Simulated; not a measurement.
# Y3Au3Cd3, r2SCAN: a self-consistent calculation at fixed positions

Program: an electronic-structure code (development build), plane waves with its own PAW datasets. The cell is a known structure type with other elements put in, at an estimated volume. It was generated, and needn't be a real material.

## Input

Lengths are in Å, energies in eV and positions fractional. Keys for the starting density, mixing and convergence are left out.

```yaml
crystal:
  lattice:
    - [3.924146, 6.796819, 0.0]
    - [-3.924146, 6.796819, 0.0]
    - [0.0, 0.0, 4.239163]
  atoms:
    - { symbol: "Y", position: [0.595, 0.405, 0.5] }
    - { symbol: "Y", position: [0.405, 0.0, 0.5] }
    - { symbol: "Y", position: [0.0, 0.595, 0.5] }
    - { symbol: Au, position: [0.3333, 0.3334, 0.0] }
    - { symbol: Au, position: [0.6667, 0.6666, 0.0] }
    - { symbol: Au, position: [0.0, 0.0, 0.5] }
    - { symbol: Cd, position: [0.25, 0.75, 0.0] }
    - { symbol: Cd, position: [0.75, 0.0, 0.0] }
    - { symbol: Cd, position: [0.0, 0.25, 0.0] }
kpoints:
  mp_grid: { grid: [3, 3, 4], shift: [0.0, 0.0, 0.0] }
magnetization:
  spin_polarized: false
scf:
  occupations: { method: fermi_dirac }
  lower_state_search: "off"
hamiltonian:
  pseudopotentials: { kind: paw }
  xc: r2scan
basis:
  ecutwfc: 500
```

## Result

- Free energy: -75880.5045 eV per cell, -8431.1672 eV per atom (its zero depends on the PAW datasets)
- Energy extrapolated to zero smearing: -75880.4213 eV per cell
- Valence electrons: 150
- k-points at the start of the run: 12
- Spin: not polarised

Electrons near each atom are the smooth valence density's integral over a sphere (radii in Å: Y 1.40, Au 1.40, Cd 1.40). The spheres may overlap, only waves up to 11 Å⁻¹ are summed, and the values aren't ionic charges.

| Atom | Electrons |
|---|---|
| Y 1 | 8.65 |
| Y 2 | 8.65 |
| Y 3 | 8.65 |
| Au 4 | 17.86 |
| Au 5 | 17.86 |
| Au 6 | 17.90 |
| Cd 7 | 18.75 |
| Cd 8 | 18.75 |
| Cd 9 | 18.75 |

Long-wave Fourier components of the smooth valence density, as its integral over the cell times exp(-iG·r), in electrons:

| h k l | d, Å | Re | Im |
|---|---|---|---|
| 0 1 0 | 6.797 | 12.3 | 0.00 |
| 1 0 0 | 6.797 | 12.3 | 0.00 |
| 1 1 0 | 6.797 | 12.3 | 0.00 |
| 0 0 1 | 4.239 | 41.9 | 0.00 |
| 1 2 0 | 3.924 | 18.4 | 17.6 |
| 1 -1 0 | 3.924 | 18.4 | 17.6 |
| 2 1 0 | 3.924 | 18.4 | -17.6 |
| 0 1 1 | 3.597 | -7.98 | 0.00 |
| 0 1 -1 | 3.597 | -7.98 | 0.00 |
| 1 0 1 | 3.597 | -7.97 | 0.00 |
| 1 0 -1 | 3.597 | -7.97 | 0.00 |
| 1 1 1 | 3.597 | -7.97 | 0.00 |
| 1 1 -1 | 3.597 | -7.97 | 0.00 |
| 0 2 0 | 3.398 | -4.39 | 0.00 |

This state isn't known to be the ground state.
